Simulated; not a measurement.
# O8Cs4W2, r2SCAN: a self-consistent calculation at fixed positions

Program: an electronic-structure code (development build), plane waves with its own PAW datasets. The cell is a known structure type with other elements put in, at an estimated volume. It was generated, and needn't be a real material.

## Input

Lengths are in Å, energies in eV and positions fractional. Keys for the starting density, mixing and convergence are left out.

```yaml
crystal:
  lattice:
    - [0.0, 6.326578, 0.0]
    - [6.462975, -3.163289, 0.0]
    - [3.4434, 0.0, -7.116681]
  atoms:
    - { symbol: O, position: [0.084, 0.168, 0.649] }
    - { symbol: O, position: [0.916, 0.832, 0.351] }
    - { symbol: Cs, position: [0.517, 0.034, 0.757] }
    - { symbol: Cs, position: [0.483, 0.966, 0.243] }
    - { symbol: O, position: [0.38, 0.282, 0.926] }
    - { symbol: O, position: [0.098, 0.718, 0.074] }
    - { symbol: O, position: [0.62, 0.718, 0.074] }
    - { symbol: O, position: [0.902, 0.282, 0.926] }
    - { symbol: O, position: [0.336, 0.672, 0.623] }
    - { symbol: O, position: [0.664, 0.328, 0.377] }
    - { symbol: W, position: [0.175, 0.35, 0.773] }
    - { symbol: W, position: [0.825, 0.65, 0.227] }
    - { symbol: Cs, position: [0.846, 0.692, 0.738] }
    - { symbol: Cs, position: [0.154, 0.308, 0.262] }
kpoints:
  mp_grid: { grid: [3, 3, 3], shift: [0.0, 0.0, 0.5] }
magnetization:
  spin_polarized: false
scf:
  occupations: { method: fermi_dirac }
  lower_state_search: "off"
hamiltonian:
  pseudopotentials: { kind: paw }
  xc: r2scan
basis:
  ecutwfc: 500
```

## Result

- Free energy: -48097.3609 eV per cell, -3435.5258 eV per atom (its zero depends on the PAW datasets)
- Energy extrapolated to zero smearing: -48097.3609 eV per cell
- Valence electrons: 112
- k-points at the start of the run: 10
- Spin: not polarised

Electrons near each atom are the smooth valence density's integral over a sphere (radii in Å: O 0.95, Cs 1.40, W 1.40). The spheres may overlap, only waves up to 11 Å⁻¹ are summed, and the values aren't ionic charges.

| Atom | Electrons |
|---|---|
| O 1 | 5.72 |
| O 2 | 5.72 |
| Cs 3 | 6.74 |
| Cs 4 | 6.74 |
| O 5 | 5.68 |
| O 6 | 5.68 |
| O 7 | 5.68 |
| O 8 | 5.68 |
| O 9 | 5.66 |
| O 10 | 5.66 |
| W 11 | 13.30 |
| W 12 | 13.30 |
| Cs 13 | 6.74 |
| Cs 14 | 6.74 |

Long-wave Fourier components of the smooth valence density, as its integral over the cell times exp(-iG·r), in electrons:

| h k l | d, Å | Re | Im |
|---|---|---|---|
| 0 0 1 | 7.117 | 8.65 | 0.00 |
| 0 1 1 | 5.950 | 15.0 | 0.00 |
| 0 1 0 | 5.818 | -9.34 | 0.00 |
| 1 0 0 | 5.558 | 9.50 | 0.00 |
| 1 -1 0 | 5.558 | 9.50 | 0.00 |
| 1 0 1 | 4.903 | 18.8 | 0.00 |
| 1 -1 -1 | 4.903 | 18.8 | 0.00 |
| 1 0 -1 | 3.996 | -18.7 | 0.00 |
| 1 -1 1 | 3.996 | -18.7 | 0.00 |
| 0 1 2 | 3.879 | 22.7 | 0.00 |
| 0 1 -1 | 3.771 | -21.6 | 0.00 |
| 0 0 2 | 3.558 | -22.9 | 0.00 |
| 1 1 1 | 3.543 | -8.66 | 0.00 |
| 1 -2 -1 | 3.543 | -8.66 | 0.00 |

This state isn't known to be the ground state.
